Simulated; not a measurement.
# Mn2Sb2S4K2, PBEsol: a self-consistent calculation at fixed positions

Program: an electronic-structure code (development build), plane waves with its own PAW datasets. The cell is disordered. It was generated, and needn't be a real material.

## Input

Lengths are in Å, energies in eV and positions fractional. Keys for the starting density, mixing and convergence are left out.

```yaml
crystal:
  lattice:
    - [6.618932, -1.616373, 1.147755]
    - [0.680702, 5.667737, 0.147242]
    - [-0.228881, 0.507095, 7.218225]
  atoms:
    - { symbol: Mn, position: [0.136152, 0.623717, 0.351567] }
    - { symbol: Sb, position: [0.534462, 0.413572, 0.92422] }
    - { symbol: Sb, position: [0.21791, 0.980273, 0.014663] }
    - { symbol: S, position: [0.307602, 0.630242, 0.68137] }
    - { symbol: S, position: [0.617727, 0.023474, 0.147174] }
    - { symbol: K, position: [0.845027, 0.916776, 0.748713] }
    - { symbol: K, position: [0.638719, 0.513569, 0.36429] }
    - { symbol: S, position: [0.441439, 0.091502, 0.673794] }
    - { symbol: S, position: [0.045996, 0.513827, 0.96701] }
    - { symbol: Mn, position: [0.212294, 0.131299, 0.3953] }
kpoints:
  mp_grid: { grid: [3, 3, 3], shift: [0.0, 0.0, 0.0] }
magnetization:
  spin_polarized: false
scf:
  occupations: { method: fermi_dirac, width: 0.0139 }
  lower_state_search: "off"
hamiltonian:
  pseudopotentials: { kind: paw }
  xc: pbesol
basis:
  ecutwfc: 420
```

## Result

- Free energy: -27117.4554 eV per cell, -2711.7455 eV per atom (its zero depends on the PAW datasets)
- Energy extrapolated to zero smearing: -27117.4480 eV per cell
- Valence electrons: 102
- k-points at the start of the run: 14
- Spin: not polarised

Electrons near each atom are the smooth valence density's integral over a sphere (radii in Å: Mn 1.40, Sb 1.40, S 1.32, K 1.40). The spheres may overlap, only waves up to 11 Å⁻¹ are summed, and the values aren't ionic charges.

| Atom | Electrons |
|---|---|
| Mn 1 | 13.86 |
| Sb 2 | 12.91 |
| Sb 3 | 12.89 |
| S 4 | 5.07 |
| S 5 | 5.06 |
| K 6 | 7.84 |
| K 7 | 7.85 |
| S 8 | 5.13 |
| S 9 | 5.00 |
| Mn 10 | 13.85 |

Long-wave Fourier components of the smooth valence density, as its integral over the cell times exp(-iG·r), in electrons:

| h k l | d, Å | Re | Im |
|---|---|---|---|
| 0 0 1 | 7.147 | 4.40 | -6.68 |
| 1 0 0 | 6.806 | -4.08 | -26.2 |
| 0 1 0 | 5.641 | 1.06 | -0.56 |
| 1 0 1 | 5.286 | -19.4 | -2.68 |
| 0 1 1 | 4.677 | 3.63 | 0.98 |
| 1 -1 0 | 4.640 | 6.43 | -22.8 |
| 1 0 -1 | 4.635 | 3.90 | 14.2 |
| 0 1 -1 | 4.215 | 3.29 | -5.71 |
| 1 1 0 | 4.097 | 5.69 | 3.05 |
| 1 -1 1 | 3.895 | -5.13 | -1.01 |
| 1 -1 -1 | 3.889 | 5.11 | -15.4 |
| 1 1 1 | 3.821 | 1.35 | 5.48 |
| 0 0 2 | 3.574 | 6.64 | 26.7 |
| 2 0 0 | 3.403 | -11.6 | -25.0 |

This state isn't known to be the ground state.
